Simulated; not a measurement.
# TaC, PBE: a self-consistent calculation at fixed positions

Program: an electronic-structure code (development build), plane waves with its own PAW datasets. The cell is strained, with displaced atoms. It was generated, and needn't be a real material.

## Input

Lengths are in Å, energies in eV and positions fractional. Keys for the starting density, mixing and convergence are left out.

```yaml
crystal:
  lattice:
    - [0.035358, 2.346032, 2.434826]
    - [2.264055, 0.132076, 2.338108]
    - [2.298792, 2.284051, 0.097339]
  atoms:
    - { symbol: Ta, position: [0.994783, 0.015831, 0.972507] }
    - { symbol: C, position: [0.48626, 0.505969, 0.541935] }
kpoints:
  mp_grid: { grid: [7, 7, 7], shift: [0.5, 0.0, 0.5] }
magnetization:
  spin_polarized: false
scf:
  occupations: { method: fermi_dirac }
  lower_state_search: "off"
hamiltonian:
  pseudopotentials: { kind: paw }
  xc: pbe
basis:
  ecutwfc: 420
```

## Result

- Free energy: -10183.9965 eV per cell, -5091.9983 eV per atom (its zero depends on the PAW datasets)
- Energy extrapolated to zero smearing: -10183.9835 eV per cell
- Valence electrons: 17
- k-points at the start of the run: 172
- Spin: not polarised

Electrons near each atom are the smooth valence density's integral over a sphere (radii in Å: Ta 1.40, C 1.06). The spheres may overlap, only waves up to 11 Å⁻¹ are summed, and the values aren't ionic charges.

| Atom | Electrons |
|---|---|
| Ta 1 | 11.43 |
| C 2 | 3.99 |

Long-wave Fourier components of the smooth valence density, as its integral over the cell times exp(-iG·r), in electrons:

| h k l | d, Å | Re | Im |
|---|---|---|---|
| 1 1 1 | 2.736 | 3.67 | 1.12 |
| 1 0 0 | 2.679 | 3.54 | 0.00 |
| 0 0 1 | 2.587 | 3.36 | 1.49 |
| 0 1 0 | 2.533 | 3.23 | -0.45 |
| 1 1 0 | 2.331 | 6.30 | -0.22 |
| 0 1 1 | 2.263 | 5.85 | -0.16 |
| 1 0 1 | 2.242 | 5.71 | 0.58 |
| 2 1 1 | 1.689 | 2.99 | 0.19 |
| 1 0 -1 | 1.625 | 2.63 | -0.04 |
| 1 2 1 | 1.622 | 2.64 | -0.17 |
| 1 1 2 | 1.618 | 2.46 | 0.22 |
| 1 -1 0 | 1.569 | 2.30 | 0.30 |
| 0 1 -1 | 1.552 | 2.21 | -0.32 |
| 2 2 1 | 1.435 | 1.02 | 0.14 |

This state isn't known to be the ground state.
